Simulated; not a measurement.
# Na3SO4F, a composed functional: a self-consistent calculation at fixed positions

Program: an electronic-structure code (development build), plane waves with its own PAW datasets. The cell matches entry 9000296 of the Crystallography Open Database, at 1.042 times its volume per atom.

## Input

Lengths are in Å, energies in eV and positions fractional. Keys for the starting density, mixing and convergence are left out.

```yaml
crystal:
  lattice:
    - [4.912372, 0.0, 0.0]
    - [-0.154305, 4.90995, 0.0]
    - [-0.154305, -0.159231, 4.907365]
  atoms:
    - { symbol: Na, position: [0.5, 0.5, 0.0] }
    - { symbol: Na, position: [0.0, 0.5, 0.5] }
    - { symbol: Na, position: [0.5, 0.0, 0.5] }
    - { symbol: S, position: [0.496, 0.496, 0.496] }
    - { symbol: O, position: [0.315, 0.315, 0.315] }
    - { symbol: O, position: [0.671, 0.671, 0.325] }
    - { symbol: O, position: [0.325, 0.671, 0.671] }
    - { symbol: O, position: [0.671, 0.325, 0.671] }
    - { symbol: F, position: [0.0, 0.0, 0.0] }
kpoints:
  mp_grid: { grid: [4, 4, 4], shift: [0.0, 0.0, 0.0] }
magnetization:
  spin_polarized: false
scf:
  occupations: { method: fermi_dirac }
  lower_state_search: "off"
hamiltonian:
  pseudopotentials: { kind: paw }
  xc:
    exchange: { pbe: { weight: 1.0, kappa: 1.273, mu: 0.1328 } }
    correlation: lda
basis:
  ecutwfc: 420
```

## Result

- Free energy: -8448.7752 eV per cell, -938.7528 eV per atom (its zero depends on the PAW datasets)
- Energy extrapolated to zero smearing: -8448.7752 eV per cell
- Valence electrons: 64
- k-points at the start of the run: 13
- Spin: not polarised

Electrons near each atom are the smooth valence density's integral over a sphere (radii in Å: Na 1.40, S 1.32, O 0.95, F 0.96). The spheres may overlap, only waves up to 11 Å⁻¹ are summed, and the values aren't ionic charges.

| Atom | Electrons |
|---|---|
| Na 1 | 9.29 |
| Na 2 | 9.29 |
| Na 3 | 9.29 |
| S 4 | 10.19 |
| O 5 | 6.00 |
| O 6 | 6.02 |
| O 7 | 6.02 |
| O 8 | 6.02 |
| F 9 | 6.64 |

Long-wave Fourier components of the smooth valence density, as the integral over the cell of the density times exp(-iG·r), in electrons:

| h k l | d, Å | Re | Im |
|---|---|---|---|
| 0 1 0 | 4.907 | -14.9 | -0.37 |
| 0 0 1 | 4.907 | -14.9 | -0.37 |
| 1 0 0 | 4.907 | -14.9 | -0.37 |
| 0 1 -1 | 3.528 | 6.22 | 0.00 |
| 1 0 -1 | 3.528 | 6.22 | 0.00 |
| 1 -1 0 | 3.528 | 6.22 | 0.00 |
| 0 1 1 | 3.415 | 5.56 | -0.13 |
| 1 0 1 | 3.415 | 5.56 | -0.13 |
| 1 1 0 | 3.415 | 5.56 | -0.13 |
| 1 1 -1 | 2.864 | 21.7 | -12.4 |
| 1 -1 1 | 2.864 | 21.7 | -12.4 |
| 1 -1 -1 | 2.864 | 21.7 | 12.4 |
| 1 1 1 | 2.746 | 20.3 | 12.4 |
| 0 2 0 | 2.454 | 15.6 | -0.44 |

This state isn't known to be the ground state.
